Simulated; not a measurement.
# Os2O4, PBE +U: a self-consistent calculation at fixed positions

Program: an electronic-structure code (development build), plane waves with its own PAW datasets. The cell is a known structure type with other elements put in, at an estimated volume. It was generated, and needn't be a real material.

## Input

Lengths are in Å, energies in eV and positions fractional. Keys for the starting density, mixing and convergence are left out.

```yaml
crystal:
  lattice:
    - [4.55010549, 0.0, 0.0]
    - [0.0, 4.55010549, 0.0]
    - [0.0, 0.0, 2.99101947]
  atoms:
    - { symbol: Os, position: [0.0, 0.0, 0.0], spin: 4.0 }
    - { symbol: Os, position: [0.5, 0.5, 0.5], spin: -4.0 }
    - { symbol: O, position: [0.304, 0.304, 0.0] }
    - { symbol: O, position: [0.696, 0.696, 0.0] }
    - { symbol: O, position: [0.804, 0.196, 0.5] }
    - { symbol: O, position: [0.196, 0.804, 0.5] }
kpoints:
  mp_grid: { grid: [4, 4, 6], shift: [0.0, 0.0, 0.0] }
magnetization:
  spin_polarized: true
scf:
  occupations: { method: gaussian, width: 0.0144 }
hamiltonian:
  pseudopotentials: { kind: paw }
  xc: pbe
  hubbard:
    projectors: all-electron-ortho-atomic
    sites: [{ species: Os, l: d, u_eff: 2.88 }]
basis:
  ecutwfc: 420
```

## Result

- Free energy: -25028.6167 eV per cell, -4171.4361 eV per atom (its zero depends on the PAW datasets)
- Energy extrapolated to zero smearing: -25028.6166 eV per cell
- Valence electrons: 56
- k-points at the start of the run: 28
- Spin: collinear
- Total spin moment of the cell: about 0.0 μB

Electrons near each atom are the smooth valence density's integral over a sphere (radii in Å: Os 1.40, O 0.95). The spheres may overlap, only waves up to 11 Å⁻¹ are summed, and the values aren't ionic charges. The spin moments are the program's own, from other spheres that don't overlap.

| Atom | Electrons | Spin moment, μB |
|---|---|---|
| Os 1 | 15.68 | 0.80 |
| Os 2 | 15.68 | -0.78 |
| O 3 | 5.87 | -0.02 |
| O 4 | 5.87 | -0.02 |
| O 5 | 5.87 | 0.02 |
| O 6 | 5.87 | 0.02 |

Long-wave Fourier components of the smooth valence density, as its integral over the cell times exp(-iG·r), in electrons:

| h k l | d, Å | Re | Im |
|---|---|---|---|
| 1 1 0 | 3.217 | 21.1 | 0.00 |
| 1 -1 0 | 3.217 | 21.1 | 0.00 |
| 0 1 1 | 2.499 | 9.43 | 0.00 |
| 0 1 -1 | 2.499 | 9.43 | 0.00 |
| 1 0 1 | 2.499 | 9.43 | 0.00 |
| 1 0 -1 | 2.499 | 9.43 | 0.00 |
| 0 2 0 | 2.275 | 1.90 | 0.00 |
| 2 0 0 | 2.275 | 1.90 | 0.00 |
| 1 1 1 | 2.191 | -11.9 | 0.00 |
| 1 1 -1 | 2.191 | -11.9 | 0.00 |
| 1 -1 1 | 2.191 | 11.9 | 0.00 |
| 1 -1 -1 | 2.191 | 11.9 | 0.00 |
| 1 2 0 | 2.035 | 7.53 | 0.00 |
| 1 -2 0 | 2.035 | -7.53 | 0.00 |

This state isn't known to be the ground state.
